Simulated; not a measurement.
# O4C4H2Li, a composed functional: a self-consistent calculation at fixed positions

Program: an electronic-structure code (development build), plane waves with its own PAW datasets. The cell is a crystal's, with a point defect. It was generated, and needn't be a real material.

## Input

Lengths are in Å, energies in eV and positions fractional. Keys for the starting density, mixing and convergence are left out.

```yaml
crystal:
  lattice:
    - [3.315675, -0.05592, 0.000117]
    - [0.879873, 4.715353, 0.027635]
    - [0.410191, 1.654358, 7.046729]
  atoms:
    - { symbol: O, position: [0.89278, 0.821714, 0.725848] }
    - { symbol: O, position: [0.104267, 0.177086, 0.27695] }
    - { symbol: O, position: [0.597293, 0.272713, 0.641813] }
    - { symbol: O, position: [0.395278, 0.746598, 0.352162] }
    - { symbol: C, position: [0.770493, 0.087879, 0.745938] }
    - { symbol: C, position: [0.190038, 0.94338, 0.252683] }
    - { symbol: C, position: [0.913279, 0.113169, 0.920612] }
    - { symbol: C, position: [0.079413, 0.897207, 0.068063] }
    - { symbol: H, position: [0.836314, 0.339722, 0.941536] }
    - { symbol: H, position: [0.137132, 0.654594, 0.056222] }
    - { symbol: Li, position: [0.530381, 0.323755, 0.37895] }
kpoints:
  mp_grid: { grid: [6, 4, 3], shift: [0.5, 0.0, 0.5] }
magnetization:
  spin_polarized: false
scf:
  occupations: { method: fermi_dirac }
  lower_state_search: "off"
hamiltonian:
  pseudopotentials: { kind: paw }
  xc: { exchange: pbe, correlation: lda }
basis:
  ecutwfc: 420
```

## Result

- Free energy: -3561.6390 eV per cell, -323.7854 eV per atom (its zero depends on the PAW datasets)
- Energy extrapolated to zero smearing: -3561.5402 eV per cell
- Valence electrons: 45
- k-points at the start of the run: 36
- Spin: not polarised

Electrons near each atom are the smooth valence density's integral over a sphere (radii in Å: O 0.95, C 1.06, H 0.66, Li 1.40). The spheres may overlap, only waves up to 11 Å⁻¹ are summed, and the values aren't ionic charges.

| Atom | Electrons |
|---|---|
| O 1 | 5.75 |
| O 2 | 6.18 |
| O 3 | 6.21 |
| O 4 | 6.09 |
| C 5 | 6.30 |
| C 6 | 6.53 |
| C 7 | 4.69 |
| C 8 | 4.53 |
| H 9 | 0.84 |
| H 10 | 0.79 |
| Li 11 | 3.53 |

Long-wave Fourier components of the smooth valence density, as its integral over the cell times exp(-iG·r), in electrons:

| h k l | d, Å | Re | Im |
|---|---|---|---|
| 0 0 1 | 7.037 | -2.84 | -1.63 |
| 0 1 0 | 4.597 | 11.9 | -2.59 |
| 0 1 1 | 4.345 | 6.12 | 1.48 |
| 0 0 2 | 3.518 | -12.1 | 2.27 |
| 0 1 -1 | 3.491 | 1.73 | 1.43 |
| 1 0 0 | 3.269 | 4.25 | 0.50 |
| 0 1 2 | 3.178 | -7.18 | -0.09 |
| 1 0 1 | 2.980 | -5.77 | 0.62 |
| 1 0 -1 | 2.950 | 23.6 | -0.72 |
| 1 1 0 | 2.890 | 12.7 | 1.15 |
| 1 1 1 | 2.837 | -14.5 | -1.49 |
| 1 1 -1 | 2.535 | 13.5 | -0.31 |
| 0 1 -2 | 2.522 | -3.45 | 0.18 |
| 1 -1 0 | 2.484 | 2.95 | -1.97 |

This state isn't known to be the ground state.
